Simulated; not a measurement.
# Cu2, PBE: a self-consistent calculation at fixed positions

Program: an electronic-structure code (development build), plane waves with its own PAW datasets. The system is an isolated atom, molecule or cluster in a periodic box.

## Input

Lengths are in Å, energies in eV and positions fractional. Keys for the starting density, mixing and convergence are left out.

```yaml
crystal:
  lattice:
    - [7.536091, 0.0, 0.0]
    - [0.0, 9.200376, 0.0]
    - [0.0, 0.0, 10.691493]
  atoms:
    - { symbol: Cu, position: [0.119057, 0.65191, 0.737157] }
    - { symbol: Cu, position: [0.906592, 0.513792, 0.645272] }
kpoints:
  mp_grid: { grid: [1, 1, 1], shift: [0.0, 0.0, 0.0] }
magnetization:
  spin_polarized: false
scf:
  occupations: { method: fermi_dirac }
  lower_state_search: "off"
hamiltonian:
  pseudopotentials: { kind: paw }
  xc: pbe
basis:
  ecutwfc: 420
```

## Result

- Free energy: -13245.6181 eV per cell, -6622.8090 eV per atom (its zero depends on the PAW datasets)
- Energy extrapolated to zero smearing: -13245.6171 eV per cell
- Valence electrons: 38
- k-points at the start of the run: 1
- Spin: not polarised

Electrons near each atom are the smooth valence density's integral over a sphere (radii in Å: Cu 1.40). The spheres may overlap, only waves up to 11 Å⁻¹ are summed, and the values aren't ionic charges.

| Atom | Electrons |
|---|---|
| Cu 1 | 18.09 |
| Cu 2 | 18.09 |

Long-wave Fourier components of the smooth valence density, as its integral over the cell times exp(-iG·r), in electrons:

| h k l | d, Å | Re | Im |
|---|---|---|---|
| 0 0 1 | 10.691 | -12.8 | 33.1 |
| 0 1 0 | 9.200 | -29.0 | 16.6 |
| 1 0 0 | 7.536 | 28.4 | -2.29 |
| 0 1 1 | 6.974 | -4.08 | -26.8 |
| 0 1 -1 | 6.974 | 27.5 | 22.3 |
| 1 0 1 | 6.160 | -5.87 | 19.8 |
| 1 0 -1 | 6.160 | -14.3 | -29.5 |
| 1 1 0 | 5.830 | -13.3 | 9.15 |
| 1 -1 0 | 5.830 | -30.8 | -14.5 |
| 0 0 2 | 5.346 | -21.4 | -19.5 |
| 1 1 1 | 5.119 | -1.51 | -6.40 |
| 1 1 -1 | 5.119 | 19.6 | 13.4 |
| 1 -1 1 | 5.119 | 21.5 | -20.5 |
| 1 -1 -1 | 5.119 | -2.41 | 34.1 |

This state isn't known to be the ground state.
